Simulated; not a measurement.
# Al4I2La4, PBE: a self-consistent calculation at fixed positions

Program: an electronic-structure code (development build), plane waves with its own PAW datasets. The cell matches entry 1535086 of the Crystallography Open Database, at 0.975 times its volume per atom.

## Input

Lengths are in Å, energies in eV and positions fractional. Keys for the starting density, mixing and convergence are left out.

```yaml
crystal:
  lattice:
    - [4.335535, 0.0, 0.0]
    - [-2.167768, 3.754684, 0.0]
    - [0.0, 0.0, 17.458965]
  atoms:
    - { symbol: Al, position: [0.6667, 0.3333, 0.006] }
    - { symbol: Al, position: [0.3334, 0.6667, 0.506] }
    - { symbol: Al, position: [0.6667, 0.3333, 0.494] }
    - { symbol: Al, position: [0.3333, 0.6666, 0.994] }
    - { symbol: I, position: [0.3333, 0.6667, 0.25] }
    - { symbol: I, position: [0.6666, 0.3333, 0.75] }
    - { symbol: La, position: [0.0, 0.0, 0.11982] }
    - { symbol: La, position: [0.0, 0.0, 0.61982] }
    - { symbol: La, position: [0.0, 0.0, 0.38018] }
    - { symbol: La, position: [0.0, 0.0, 0.88018] }
kpoints:
  mp_grid: { grid: [5, 5, 1], shift: [0.0, 0.0, 0.5] }
magnetization:
  spin_polarized: false
scf:
  occupations: { method: fermi_dirac }
  lower_state_search: "off"
hamiltonian:
  pseudopotentials: { kind: paw }
  xc: pbe
basis:
  ecutwfc: 420
```

## Result

- Free energy: -42184.1599 eV per cell, -4218.4160 eV per atom (its zero depends on the PAW datasets)
- Energy extrapolated to zero smearing: -42184.0568 eV per cell
- Valence electrons: 90
- k-points at the start of the run: 13
- Spin: not polarised

Electrons near each atom are the smooth valence density's integral over a sphere (radii in Å: Al 1.40, I 1.40, La 1.40). The spheres may overlap, only waves up to 11 Å⁻¹ are summed, and the values aren't ionic charges.

| Atom | Electrons |
|---|---|
| Al 1 | 2.29 |
| Al 2 | 2.29 |
| Al 3 | 2.29 |
| Al 4 | 2.29 |
| I 5 | 15.15 |
| I 6 | 15.15 |
| La 7 | 8.23 |
| La 8 | 8.23 |
| La 9 | 8.23 |
| La 10 | 8.23 |

Long-wave Fourier components of the smooth valence density, as its integral over the cell times exp(-iG·r), in electrons:

| h k l | d, Å | Re | Im |
|---|---|---|---|
| 0 0 2 | 8.729 | -18.8 | 0.00 |
| 0 0 4 | 4.365 | 5.74 | 0.00 |
| 0 1 0 | 3.755 | 7.83 | 0.00 |
| 1 -1 0 | 3.755 | 7.83 | 0.00 |
| 1 0 0 | 3.755 | 7.83 | 0.00 |
| 0 1 1 | 3.671 | 20.2 | 0.00 |
| 0 1 -1 | 3.671 | -20.2 | 0.00 |
| 1 -1 1 | 3.671 | 20.2 | 0.01 |
| 1 -1 -1 | 3.671 | -20.2 | -0.01 |
| 1 0 1 | 3.671 | -20.2 | -0.01 |
| 1 0 -1 | 3.671 | 20.2 | 0.01 |
| 0 1 2 | 3.449 | 10.8 | 0.00 |
| 0 1 -2 | 3.449 | 10.8 | 0.00 |
| 1 -1 2 | 3.449 | 10.8 | 0.00 |

This state isn't known to be the ground state.
